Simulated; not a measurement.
# Tl2Fe2Se4, r2SCAN with spin-orbit coupling: a self-consistent calculation at fixed positions

Program: an electronic-structure code (development build), plane waves with its own PAW datasets. The cell is a known structure type with other elements put in, at an estimated volume. It was generated, and needn't be a real material.

## Input

Lengths are in Å, energies in eV and positions fractional. Keys for the starting density, mixing and convergence are left out.

```yaml
crystal:
  lattice:
    - [0.0, 5.495374, 0.0]
    - [6.032516, -2.747687, 0.0]
    - [2.833733, 2.747687, -6.300911]
  atoms:
    - { symbol: Tl, position: [0.034, 0.709, 0.641] }
    - { symbol: Tl, position: [0.966, 0.291, 0.359] }
    - { symbol: Fe, position: [0.254, 0.0, 0.0] }
    - { symbol: Fe, position: [0.746, 0.0, 0.0] }
    - { symbol: Se, position: [0.259, 0.219, 0.701] }
    - { symbol: Se, position: [0.741, 0.781, 0.299] }
    - { symbol: Se, position: [0.416, 0.74, 0.908] }
    - { symbol: Se, position: [0.584, 0.26, 0.092] }
kpoints:
  mp_grid: { grid: [4, 3, 3], shift: [0.0, 0.0, 0.0] }
magnetization:
  noncollinear: true
  spin_orbit: true
scf:
  occupations: { method: fermi_dirac }
hamiltonian:
  pseudopotentials: { kind: paw_fr }
  xc: r2scan
basis:
  ecutwfc: 500
```

## Result

- Free energy: -53720.6826 eV per cell, -6715.0853 eV per atom (its zero depends on the PAW datasets)
- Energy extrapolated to zero smearing: -53720.5623 eV per cell
- Valence electrons: 122
- k-points at the start of the run: 19
- Spin: spinor wavefunctions, with every site's spin moment under 0.01 μB

Electrons near each atom are the smooth valence density's integral over a sphere (radii in Å: Tl 1.40, Fe 1.40, Se 1.40). The spheres may overlap, only waves up to 11 Å⁻¹ are summed, and the values aren't ionic charges.

| Atom | Electrons |
|---|---|
| Tl 1 | 11.14 |
| Tl 2 | 11.14 |
| Fe 3 | 15.76 |
| Fe 4 | 15.76 |
| Se 5 | 14.98 |
| Se 6 | 14.98 |
| Se 7 | 15.03 |
| Se 8 | 15.03 |

Long-wave Fourier components of the smooth valence density, as its integral over the cell times exp(-iG·r), in electrons:

| h k l | d, Å | Re | Im |
|---|---|---|---|
| 0 0 1 | 6.301 | 30.9 | 0.00 |
| 0 1 0 | 5.502 | 26.9 | 0.00 |
| 0 1 1 | 5.379 | 24.0 | 0.00 |
| 1 0 1 | 4.894 | 4.48 | 0.00 |
| 1 -1 0 | 4.894 | 4.48 | 0.00 |
| 1 -1 1 | 4.320 | -6.63 | 0.00 |
| 1 0 0 | 4.320 | -6.63 | 0.00 |
| 1 0 2 | 3.529 | -17.1 | 0.00 |
| 1 -1 -1 | 3.529 | -17.1 | 0.00 |
| 0 1 -1 | 3.494 | 27.1 | 0.00 |
| 0 1 2 | 3.401 | 0.97 | 0.00 |
| 1 1 1 | 3.228 | 19.1 | 0.00 |
| 1 -2 0 | 3.228 | 19.1 | 0.00 |
| 0 0 2 | 3.151 | 11.2 | 0.00 |

A later search on this cell and these settings reached a state 363 meV per atom lower, so the state above isn't the ground state.
